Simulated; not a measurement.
# IO3, PBE: a self-consistent calculation at fixed positions

Program: an electronic-structure code (development build), plane waves with its own PAW datasets. The cell is a crystal's, with a point defect. It was generated, and needn't be a real material.

## Input

Lengths are in Å, energies in eV and positions fractional. Keys for the starting density, mixing and convergence are left out.

```yaml
crystal:
  lattice:
    - [4.383436, -0.139197, -0.096151]
    - [-0.139197, 4.544798, -0.090056]
    - [-0.096151, -0.090056, 4.549982]
  atoms:
    - { symbol: I, position: [0.460182, 0.514606, 0.523335] }
    - { symbol: O, position: [0.523682, 0.496891, 0.018012] }
    - { symbol: O, position: [0.025929, 0.596393, 0.530386] }
    - { symbol: O, position: [0.47498, 0.092672, 0.513988] }
kpoints:
  mp_grid: { grid: [4, 4, 4], shift: [0.0, 0.5, 0.0] }
magnetization:
  spin_polarized: false
scf:
  occupations: { method: fermi_dirac }
  lower_state_search: "off"
hamiltonian:
  pseudopotentials: { kind: paw }
  xc: pbe
basis:
  ecutwfc: 420
```

## Result

- Free energy: -9206.3235 eV per cell, -2301.5809 eV per atom (its zero depends on the PAW datasets)
- Energy extrapolated to zero smearing: -9206.2443 eV per cell
- Valence electrons: 35
- k-points at the start of the run: 32
- Spin: not polarised

Electrons near each atom are the smooth valence density's integral over a sphere (radii in Å: I 1.40, O 0.95). The spheres may overlap, only waves up to 11 Å⁻¹ are summed, and the values aren't ionic charges.

| Atom | Electrons |
|---|---|
| I 1 | 15.01 |
| O 2 | 5.37 |
| O 3 | 5.50 |
| O 4 | 5.51 |

Long-wave Fourier components of the smooth valence density, as its integral over the cell times exp(-iG·r), in electrons:

| h k l | d, Å | Re | Im |
|---|---|---|---|
| 0 0 1 | 4.544 | -17.7 | 2.72 |
| 0 1 0 | 4.535 | -17.8 | 1.14 |
| 1 0 0 | 4.374 | -17.1 | -3.98 |
| 0 1 -1 | 3.279 | 6.01 | 0.31 |
| 1 -1 0 | 3.253 | 6.72 | -2.41 |
| 1 0 -1 | 3.224 | 4.79 | 5.17 |
| 0 1 1 | 3.145 | 5.00 | -2.39 |
| 1 0 1 | 3.083 | 5.92 | 4.07 |
| 1 1 0 | 3.053 | 6.97 | 5.96 |
| 1 -1 -1 | 2.650 | 2.10 | 0.95 |
| 1 -1 1 | 2.641 | 2.19 | 0.60 |
| 1 1 -1 | 2.607 | 2.60 | -6.15 |
| 1 1 1 | 2.467 | 0.72 | -5.89 |
| 0 0 2 | 2.272 | 17.3 | -4.86 |

This state isn't known to be the ground state.
